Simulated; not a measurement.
# Ba3Bi3Na3, PBE: a self-consistent calculation at fixed positions

Program: an electronic-structure code (development build), plane waves with its own PAW datasets. The cell matches entry 1535327 of the Crystallography Open Database, at 0.982 times its volume per atom.

## Input

Lengths are in Å, energies in eV and positions fractional. Keys for the starting density, mixing and convergence are left out.

```yaml
crystal:
  lattice:
    - [4.268826, 7.393819, 0.0]
    - [-4.268826, 7.393819, 0.0]
    - [0.0, 0.0, 5.059386]
  atoms:
    - { symbol: Ba, position: [0.4195, 0.5805, 0.0] }
    - { symbol: Ba, position: [0.5805, 0.0, 0.0] }
    - { symbol: Ba, position: [0.0, 0.4195, 0.0] }
    - { symbol: Bi, position: [0.0, 0.0, 0.0] }
    - { symbol: Na, position: [0.241, 0.0, 0.5] }
    - { symbol: Na, position: [0.0, 0.759, 0.5] }
    - { symbol: Na, position: [0.759, 0.241, 0.5] }
    - { symbol: Bi, position: [0.6667, 0.6666, 0.5] }
    - { symbol: Bi, position: [0.3333, 0.3334, 0.5] }
kpoints:
  mp_grid: { grid: [3, 3, 4], shift: [0.0, 0.0, 0.0] }
magnetization:
  spin_polarized: false
scf:
  occupations: { method: fermi_dirac }
  lower_state_search: "off"
hamiltonian:
  pseudopotentials: { kind: paw }
  xc: pbe
basis:
  ecutwfc: 420
```

## Result

- Free energy: -59504.5191 eV per cell, -6611.6132 eV per atom (its zero depends on the PAW datasets)
- Energy extrapolated to zero smearing: -59504.5153 eV per cell
- Valence electrons: 102
- k-points at the start of the run: 12
- Spin: not polarised

Electrons near each atom are the smooth valence density's integral over a sphere (radii in Å: Ba 1.40, Bi 1.40, Na 1.40). The spheres may overlap, only waves up to 11 Å⁻¹ are summed, and the values aren't ionic charges.

| Atom | Electrons |
|---|---|
| Ba 1 | 7.37 |
| Ba 2 | 7.36 |
| Ba 3 | 7.37 |
| Bi 4 | 12.96 |
| Na 5 | 8.29 |
| Na 6 | 8.29 |
| Na 7 | 8.29 |
| Bi 8 | 12.99 |
| Bi 9 | 12.99 |

Long-wave Fourier components of the smooth valence density, as its integral over the cell times exp(-iG·r), in electrons:

| h k l | d, Å | Re | Im |
|---|---|---|---|
| 0 1 0 | 7.394 | 3.24 | 0.00 |
| 1 0 0 | 7.394 | 3.25 | 0.00 |
| 1 1 0 | 7.394 | 3.25 | 0.00 |
| 0 0 1 | 5.059 | -16.0 | 0.00 |
| 1 -1 0 | 4.269 | 19.2 | -4.01 |
| 1 2 0 | 4.269 | 19.2 | -4.01 |
| 2 1 0 | 4.269 | 19.2 | 4.01 |
| 0 1 1 | 4.175 | 8.96 | 0.00 |
| 0 1 -1 | 4.175 | 8.96 | 0.00 |
| 1 0 1 | 4.175 | 8.95 | 0.00 |
| 1 0 -1 | 4.175 | 8.95 | 0.00 |
| 1 1 1 | 4.175 | 8.95 | 0.00 |
| 1 1 -1 | 4.175 | 8.95 | 0.00 |
| 0 2 0 | 3.697 | 2.62 | 0.00 |

This state isn't known to be the ground state.
